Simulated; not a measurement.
# Na4Li2S10, r2SCAN: a self-consistent calculation at fixed positions

Program: an electronic-structure code (development build), plane waves with its own PAW datasets. The cell is a known structure type with other elements put in, at an estimated volume, with no exact symmetry. It was generated, and needn't be a real material.

## Input

Lengths are in Å, energies in eV and positions fractional. Keys for the starting density, mixing and convergence are left out.

```yaml
crystal:
  lattice:
    - [7.16066, 0.0, 0.0]
    - [0.029408, 6.390879, 0.0]
    - [-0.083118, -0.029447, 7.804393]
  atoms:
    - { symbol: Na, position: [0.49545, 0.00225, 0.18151] }
    - { symbol: Na, position: [0.02583, 0.48207, 0.4611] }
    - { symbol: Na, position: [0.56436, 0.03491, 0.69607] }
    - { symbol: Na, position: [0.9121, 0.53198, 0.92556] }
    - { symbol: Li, position: [0.3583, 0.57751, 0.90071] }
    - { symbol: Li, position: [0.10081, 0.05054, 0.81772] }
    - { symbol: S, position: [0.5152, 0.49078, 0.44723] }
    - { symbol: S, position: [0.00263, 0.97837, 0.16534] }
    - { symbol: S, position: [0.15118, 0.72784, 0.71837] }
    - { symbol: S, position: [0.87746, 0.23911, 0.6975] }
    - { symbol: S, position: [0.69406, 0.76303, 0.44098] }
    - { symbol: S, position: [0.33234, 0.20189, 0.44857] }
    - { symbol: S, position: [0.17832, 0.67985, 0.16638] }
    - { symbol: S, position: [0.82849, 0.25392, 0.18515] }
    - { symbol: S, position: [0.34582, 0.22999, 0.92446] }
    - { symbol: S, position: [0.61765, 0.75596, 0.93765] }
kpoints:
  mp_grid: { grid: [3, 3, 3], shift: [0.0, 0.0, 0.5] }
magnetization:
  spin_polarized: false
scf:
  occupations: { method: fermi_dirac }
  lower_state_search: "off"
hamiltonian:
  pseudopotentials: { kind: paw }
  xc: r2scan
basis:
  ecutwfc: 500
```

## Result

- Free energy: -15424.4123 eV per cell, -964.0258 eV per atom (its zero depends on the PAW datasets)
- Energy extrapolated to zero smearing: -15424.1004 eV per cell
- Valence electrons: 102
- k-points at the start of the run: 14
- Spin: not polarised

Electrons near each atom are the smooth valence density's integral over a sphere (radii in Å: Na 1.40, Li 1.40, S 1.32). The spheres may overlap, only waves up to 11 Å⁻¹ are summed, and the values aren't ionic charges.

| Atom | Electrons |
|---|---|
| Na 1 | 8.35 |
| Na 2 | 8.33 |
| Na 3 | 8.40 |
| Na 4 | 8.43 |
| Li 5 | 3.29 |
| Li 6 | 3.23 |
| S 7 | 5.09 |
| S 8 | 5.12 |
| S 9 | 5.15 |
| S 10 | 5.14 |
| S 11 | 5.13 |
| S 12 | 5.10 |
| S 13 | 5.10 |
| S 14 | 5.15 |
| S 15 | 5.14 |
| S 16 | 5.15 |

Long-wave Fourier components of the smooth valence density, as its integral over the cell times exp(-iG·r), in electrons:

| h k l | d, Å | Re | Im |
|---|---|---|---|
| 0 0 1 | 7.804 | 2.82 | 1.76 |
| 1 0 0 | 7.160 | 0.15 | 1.68 |
| 0 1 0 | 6.391 | 0.26 | -0.68 |
| 1 0 -1 | 5.304 | 3.05 | -1.12 |
| 1 0 1 | 5.248 | 0.56 | 0.65 |
| 0 1 -1 | 4.954 | 4.10 | 6.58 |
| 0 1 1 | 4.935 | 5.87 | 3.07 |
| 1 1 0 | 4.779 | -19.5 | 1.43 |
| 1 -1 0 | 4.757 | -19.3 | 0.56 |
| 1 1 -1 | 4.093 | 3.36 | -1.57 |
| 1 -1 -1 | 4.070 | -1.54 | -1.49 |
| 1 1 1 | 4.058 | 1.98 | -5.51 |
| 1 -1 1 | 4.054 | -1.28 | -5.88 |
| 0 0 2 | 3.902 | 0.39 | 2.66 |

This state isn't known to be the ground state.
